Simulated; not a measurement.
# Rh2NbSi2, PBEsol +U with spin-orbit coupling: a self-consistent calculation at fixed positions

Program: an electronic-structure code (development build), plane waves with its own PAW datasets. The cell is a known structure type with other elements put in, then strained and with its atoms displaced. It was generated, and needn't be a real material.

## Input

Lengths are in Å, energies in eV and positions fractional. Keys for the starting density, mixing and convergence are left out.

```yaml
crystal:
  lattice:
    - [0.000171, 3.883637, 0.019148]
    - [3.841899, 0.000171, -0.015571]
    - [1.94047, 1.918005, -4.815056]
  atoms:
    - { symbol: Rh, position: [0.720682, 0.177593, 0.518492] }
    - { symbol: Rh, position: [0.188242, 0.717565, 0.543541] }
    - { symbol: Nb, position: [0.003926, 0.032083, 0.991077] }
    - { symbol: Si, position: [0.381211, 0.38227, 0.230529] }
    - { symbol: Si, position: [0.602362, 0.613062, 0.744464] }
kpoints:
  mp_grid: { grid: [5, 5, 4], shift: [0.5, 0.0, 0.5] }
magnetization:
  noncollinear: true
  spin_orbit: true
scf:
  occupations: { method: methfessel_paxton, width: 0.2994 }
hamiltonian:
  pseudopotentials: { kind: paw_fr }
  xc: pbesol
  hubbard:
    projectors: all-electron-ortho-atomic
    sites: [{ species: Nb, l: d, u_eff: 3.23 }]
basis:
  ecutwfc: 420
```

## Result

- Free energy: -18418.6082 eV per cell, -3683.7216 eV per atom (its zero depends on the PAW datasets)
- Energy extrapolated to zero smearing: -18418.6100 eV per cell
- Valence electrons: 55
- k-points at the start of the run: 50
- Spin: spinor wavefunctions, with every site's spin moment under 0.01 μB

Electrons near each atom are the smooth valence density's integral over a sphere (radii in Å: Rh 1.40, Nb 1.40, Si 1.40). The spheres may overlap, only waves up to 11 Å⁻¹ are summed, and the values aren't ionic charges.

| Atom | Electrons |
|---|---|
| Rh 1 | 17.00 |
| Rh 2 | 16.99 |
| Nb 3 | 11.09 |
| Si 4 | 3.90 |
| Si 5 | 5.08 |

Eigenvalues of the Hubbard occupation matrices (spin and orbital together):

- Nb 3 4d: 0.30 0.30 0.35 0.35 0.41 0.41 0.46 0.46 0.58 0.58

Long-wave Fourier components of the smooth valence density, as its integral over the cell times exp(-iG·r), in electrons:

| h k l | d, Å | Re | Im |
|---|---|---|---|
| 0 0 1 | 4.816 | -17.5 | 6.05 |
| 1 0 0 | 3.614 | 7.87 | 0.38 |
| 1 0 1 | 3.590 | 5.22 | -0.12 |
| 0 1 1 | 3.579 | 0.66 | -2.09 |
| 0 1 0 | 3.559 | 8.24 | -0.66 |
| 1 1 1 | 2.731 | -10.4 | -8.88 |
| 1 -1 0 | 2.731 | -11.7 | 1.98 |
| 1 0 -1 | 2.487 | 3.11 | -1.96 |
| 0 1 2 | 2.474 | 10.9 | -0.68 |
| 1 0 2 | 2.463 | 4.93 | 0.72 |
| 0 1 -1 | 2.454 | 4.99 | -1.81 |
| 0 0 2 | 2.408 | 19.8 | -6.06 |
| 1 -1 -1 | 2.389 | 21.0 | 3.00 |
| 1 1 0 | 2.377 | 18.6 | 8.64 |

A later search on this cell and these settings reached a lower state, so the state above isn't the ground state.
